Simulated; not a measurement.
# Bi4Br4S4, r2SCAN: a self-consistent calculation at fixed positions

Program: an electronic-structure code (development build), plane waves with its own PAW datasets. The cell is a known structure type with other elements put in, then strained and with its atoms displaced. It was generated, and needn't be a real material.

## Input

Lengths are in Å, energies in eV and positions fractional. Keys for the starting density, mixing and convergence are left out.

```yaml
crystal:
  lattice:
    - [8.196507, 0.029592, -0.027117]
    - [0.035504, 9.580982, -0.043551]
    - [-0.01327, -0.017764, 3.989801]
  atoms:
    - { symbol: Bi, position: [0.171448, 0.130316, 0.271764] }
    - { symbol: Bi, position: [0.86958, 0.858743, 0.827625] }
    - { symbol: Bi, position: [0.642984, 0.37286, 0.185019] }
    - { symbol: Bi, position: [0.339255, 0.657728, 0.78471] }
    - { symbol: Br, position: [0.47987, 0.850587, 0.228138] }
    - { symbol: Br, position: [0.509155, 0.181829, 0.747656] }
    - { symbol: Br, position: [0.961153, 0.647072, 0.296557] }
    - { symbol: Br, position: [0.038227, 0.314496, 0.714109] }
    - { symbol: S, position: [0.820863, 0.039768, 0.207381] }
    - { symbol: S, position: [0.129972, 0.956424, 0.674815] }
    - { symbol: S, position: [0.343325, 0.455851, 0.251745] }
    - { symbol: S, position: [0.680036, 0.548292, 0.790741] }
kpoints:
  mp_grid: { grid: [3, 2, 5], shift: [0.5, 0.5, 0.0] }
magnetization:
  spin_polarized: false
scf:
  occupations: { method: gaussian, width: 0.0263 }
  lower_state_search: "off"
hamiltonian:
  pseudopotentials: { kind: paw }
  xc: r2scan
basis:
  ecutwfc: 500
```

## Result

- Free energy: -64443.1993 eV per cell, -5370.2666 eV per atom (its zero depends on the PAW datasets)
- Energy extrapolated to zero smearing: -64443.1993 eV per cell
- Valence electrons: 112
- k-points at the start of the run: 15
- Spin: not polarised

Electrons near each atom are the smooth valence density's integral over a sphere (radii in Å: Bi 1.40, Br 1.40, S 1.32). The spheres may overlap, only waves up to 11 Å⁻¹ are summed, and the values aren't ionic charges.

| Atom | Electrons |
|---|---|
| Bi 1 | 12.69 |
| Bi 2 | 12.87 |
| Bi 3 | 12.81 |
| Bi 4 | 12.54 |
| Br 5 | 6.08 |
| Br 6 | 6.12 |
| Br 7 | 6.10 |
| Br 8 | 6.11 |
| S 9 | 5.39 |
| S 10 | 5.57 |
| S 11 | 5.29 |
| S 12 | 5.40 |

Long-wave Fourier components of the smooth valence density, as its integral over the cell times exp(-iG·r), in electrons:

| h k l | d, Å | Re | Im |
|---|---|---|---|
| 0 1 0 | 9.581 | 1.10 | 1.09 |
| 1 0 0 | 8.196 | 0.46 | -1.84 |
| 1 1 0 | 6.250 | 16.1 | 0.04 |
| 1 -1 0 | 6.206 | 18.4 | -5.52 |
| 0 2 0 | 4.790 | -2.32 | 0.53 |
| 1 2 0 | 4.149 | -21.4 | 2.69 |
| 1 -2 0 | 4.123 | 23.8 | 4.43 |
| 2 0 0 | 4.098 | -3.28 | 1.29 |
| 0 0 1 | 3.990 | 7.95 | -0.74 |
| 2 1 0 | 3.778 | -27.0 | 1.84 |
| 2 -1 0 | 3.758 | 29.4 | 0.50 |
| 0 1 -1 | 3.695 | 15.7 | 3.46 |
| 0 1 1 | 3.671 | -19.4 | 3.19 |
| 1 0 -1 | 3.596 | -5.09 | 5.15 |

This state isn't known to be the ground state.
